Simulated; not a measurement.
# Cu2Te2Na2, a composed functional: a self-consistent calculation at fixed positions

Program: an electronic-structure code (development build), plane waves with its own PAW datasets. The cell is a crystal's, with a point defect. It was generated, and needn't be a real material.

## Input

Lengths are in Å, energies in eV and positions fractional. Keys for the starting density, mixing and convergence are left out.

```yaml
crystal:
  lattice:
    - [4.517081, 0.015339, 0.006736]
    - [0.015339, 4.441721, -0.078092]
    - [0.010935, -0.126766, 7.07104]
  atoms:
    - { symbol: Cu, position: [0.756321, 0.296981, 0.500243], spin: 1.0 }
    - { symbol: Cu, position: [0.227329, 0.767723, 0.514625], spin: 1.0 }
    - { symbol: Te, position: [0.265473, 0.263227, 0.165919], spin: 0.0 }
    - { symbol: Na, position: [0.669525, 0.791897, 0.845233], spin: 0.0 }
    - { symbol: Te, position: [0.245212, 0.247596, 0.769465], spin: 0.0 }
    - { symbol: Na, position: [0.746019, 0.668013, 0.267599], spin: 0.0 }
kpoints:
  mp_grid: { grid: [2, 2, 2], shift: [0, 0, 0] }
magnetization:
  spin_polarized: true
scf:
  occupations: { method: fermi_dirac }
hamiltonian:
  pseudopotentials: { kind: paw }
  xc: { preset: r2scan0, exx: 0.096 }
basis:
  ecutwfc: 500
```

## Result

The hybrid ran on the mesh above. Its free energy and density were then corrected to a 4×4×3 mesh, by adding the change that an r2SCAN run showed between the two meshes.

- Free energy: -30227.2696 eV per cell, -5037.8783 eV per atom (its zero depends on the PAW datasets)
- Valence electrons: 88
- k-points at the start of the run: 8
- Spin: collinear, with every site's spin moment under 0.01 μB

Electrons near each atom are the smooth valence density's integral over a sphere (radii in Å: Cu 1.40, Te 1.40, Na 1.40). The spheres may overlap, only waves up to 11 Å⁻¹ are summed, and the values aren't ionic charges.

| Atom | Electrons |
|---|---|
| Cu 1 | 18.17 |
| Cu 2 | 18.18 |
| Te 3 | 14.12 |
| Na 4 | 8.26 |
| Te 5 | 14.15 |
| Na 6 | 8.43 |

Long-wave Fourier components of the smooth valence density, as the integral over the cell of the density times exp(-iG·r), in electrons:

| h k l | d, Å | Re | Im |
|---|---|---|---|
| 0 0 1 | 7.068 | -23.3 | 2.08 |
| 1 0 0 | 4.517 | -1.66 | -10.3 |
| 0 1 0 | 4.439 | -5.63 | -9.98 |
| 0 1 -1 | 3.821 | 3.42 | -10.7 |
| 1 0 1 | 3.812 | -0.53 | -5.84 |
| 1 0 -1 | 3.800 | -10.2 | -3.36 |
| 0 1 1 | 3.701 | 4.36 | 1.85 |
| 0 0 2 | 3.534 | 5.61 | -1.59 |
| 1 1 0 | 3.177 | -2.71 | -8.29 |
| 1 -1 0 | 3.155 | 1.38 | -6.03 |
| 1 1 -1 | 2.923 | -36.2 | 4.24 |
| 1 -1 1 | 2.911 | 28.7 | 8.19 |
| 1 1 1 | 2.873 | -36.5 | 4.89 |
| 1 -1 -1 | 2.852 | 41.7 | 12.0 |

This state isn't known to be the ground state.
